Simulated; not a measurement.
# Rh4La4As3Sb, a composed functional: a self-consistent calculation at fixed positions

Program: an electronic-structure code (development build), plane waves with its own PAW datasets. The cell is a crystal's, with a point defect. It was generated, and needn't be a real material.

## Input

Lengths are in Å, energies in eV and positions fractional. Keys for the starting density, mixing and convergence are left out.

```yaml
crystal:
  lattice:
    - [7.17828, -0.016276, 0.06277]
    - [-0.009806, 4.233077, 0.006666]
    - [0.073215, 0.012905, 8.279113]
  atoms:
    - { symbol: Rh, position: [0.85338, 0.248928, 0.061877] }
    - { symbol: Rh, position: [0.644756, 0.740615, 0.558886] }
    - { symbol: Rh, position: [0.350366, 0.255651, 0.437218] }
    - { symbol: Rh, position: [0.141774, 0.74918, 0.935556] }
    - { symbol: La, position: [0.979496, 0.260277, 0.69688] }
    - { symbol: La, position: [0.527573, 0.747918, 0.185795] }
    - { symbol: La, position: [0.471935, 0.240761, 0.818934] }
    - { symbol: La, position: [0.023604, 0.747597, 0.310069] }
    - { symbol: As, position: [0.248009, 0.251023, 0.126154] }
    - { symbol: As, position: [0.260552, 0.752174, 0.628723] }
    - { symbol: Sb, position: [0.742444, 0.261503, 0.37609] }
    - { symbol: As, position: [0.760312, 0.752566, 0.875342] }
kpoints:
  mp_grid: { grid: [3, 4, 2], shift: [0.0, 0.5, 0.0] }
magnetization:
  spin_polarized: false
scf:
  occupations: { method: fermi_dirac }
  lower_state_search: "off"
hamiltonian:
  pseudopotentials: { kind: paw }
  xc: { exchange: b88, correlation: pbe }
basis:
  ecutwfc: 420
```

## Result

- Free energy: -71894.4681 eV per cell, -5991.2057 eV per atom (its zero depends on the PAW datasets)
- Energy extrapolated to zero smearing: -71894.3146 eV per cell
- Valence electrons: 172
- k-points at the start of the run: 12
- Spin: not polarised

Electrons near each atom are the smooth valence density's integral over a sphere (radii in Å: Rh 1.40, La 1.40, As 1.40, Sb 1.40). The spheres may overlap, only waves up to 11 Å⁻¹ are summed, and the values aren't ionic charges.

| Atom | Electrons |
|---|---|
| Rh 1 | 16.19 |
| Rh 2 | 16.20 |
| Rh 3 | 16.15 |
| Rh 4 | 16.15 |
| La 5 | 8.35 |
| La 6 | 8.36 |
| La 7 | 8.32 |
| La 8 | 8.37 |
| As 9 | 14.23 |
| As 10 | 14.23 |
| Sb 11 | 13.48 |
| As 12 | 14.24 |

Long-wave Fourier components of the smooth valence density, as its integral over the cell times exp(-iG·r), in electrons:

| h k l | d, Å | Re | Im |
|---|---|---|---|
| 0 0 1 | 8.278 | 1.25 | 0.31 |
| 1 0 0 | 7.177 | 0.09 | -0.59 |
| 1 0 1 | 5.471 | 23.5 | 1.58 |
| 1 0 -1 | 5.376 | 22.8 | -0.13 |
| 0 1 0 | 4.233 | -2.01 | 0.89 |
| 0 0 2 | 4.139 | 19.4 | 0.58 |
| 0 1 1 | 3.774 | -28.5 | -0.19 |
| 0 1 -1 | 3.764 | 32.3 | -1.74 |
| 1 -1 0 | 3.654 | 1.79 | -1.17 |
| 1 1 0 | 3.639 | -1.62 | -0.54 |
| 1 0 2 | 3.613 | -15.1 | 2.77 |
| 2 0 0 | 3.589 | -36.1 | 1.14 |
| 1 0 -2 | 3.559 | 13.0 | 0.15 |
| 1 -1 1 | 3.350 | -4.51 | -1.87 |

This state isn't known to be the ground state.
